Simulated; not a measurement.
# F3AgPd, HSE06: a self-consistent calculation at fixed positions

Program: an electronic-structure code (development build), plane waves with its own PAW datasets. The cell is a known structure type with other elements put in, then strained and with its atoms displaced. It was generated, and needn't be a real material.

## Input

Lengths are in Å, energies in eV and positions fractional. Keys for the starting density, mixing and convergence are left out.

```yaml
crystal:
  lattice:
    - [3.952332, 0.00075, -0.001431]
    - [0.00075, 3.951294, -0.000521]
    - [-0.001431, -0.000521, 3.950348]
  atoms:
    - { symbol: F, position: [0.545141, 0.997934, 0.014856] }
    - { symbol: F, position: [0.003965, 0.480975, 0.982904] }
    - { symbol: F, position: [0.977642, 0.01417, 0.531801] }
    - { symbol: Ag, position: [0.489106, 0.520846, 0.511742] }
    - { symbol: Pd, position: [0.933517, 0.08591, 0.969105], spin: 1.0 }
kpoints:
  mp_grid: { grid: [5, 5, 5], shift: [0, 0, 0] }
magnetization:
  spin_polarized: true
scf:
  occupations: { method: fermi_dirac }
hamiltonian:
  pseudopotentials: { kind: paw }
  xc: hse06
basis:
  ecutwfc: 420
```

## Result

- Free energy: -16981.9187 eV per cell, -3396.3837 eV per atom (its zero depends on the PAW datasets)
- Energy extrapolated to zero smearing: -16981.9037 eV per cell
- Valence electrons: 58
- k-points at the start of the run: 63
- Spin: collinear
- Total spin moment of the cell: about 1.8 μB

Electrons near each atom are the smooth valence density's integral over a sphere (radii in Å: F 0.96, Ag 1.40, Pd 1.40). The spheres may overlap, only waves up to 11 Å⁻¹ are summed, and the values aren't ionic charges. The spin moments are the program's own, from other spheres that don't overlap.

| Atom | Electrons | Spin moment, μB |
|---|---|---|
| F 1 | 7.13 | 0.15 |
| F 2 | 7.12 | 0.13 |
| F 3 | 6.88 | 0.11 |
| Ag 4 | 17.77 | 0.00 |
| Pd 5 | 20.26 | 0.79 |

Long-wave Fourier components of the smooth valence density, as its integral over the cell times exp(-iG·r), in electrons:

| h k l | d, Å | Re | Im |
|---|---|---|---|
| 1 0 0 | 3.952 | 4.00 | 6.88 |
| 0 1 0 | 3.951 | 3.19 | -6.23 |
| 0 0 1 | 3.950 | 4.76 | 4.99 |
| 1 0 -1 | 2.795 | 17.7 | 2.65 |
| 1 1 0 | 2.795 | 17.9 | -0.92 |
| 0 1 -1 | 2.794 | 14.8 | -8.02 |
| 1 -1 0 | 2.794 | 12.9 | 14.7 |
| 0 1 1 | 2.793 | 17.2 | -6.26 |
| 1 0 1 | 2.793 | 16.0 | 8.81 |
| 1 1 -1 | 2.282 | -14.9 | -3.21 |
| 1 -1 -1 | 2.281 | -16.3 | 3.64 |
| 1 1 1 | 2.281 | -14.2 | 3.40 |
| 1 -1 1 | 2.281 | -19.7 | 8.54 |
| 2 0 0 | 1.976 | 24.3 | 5.33 |

This state isn't known to be the ground state.
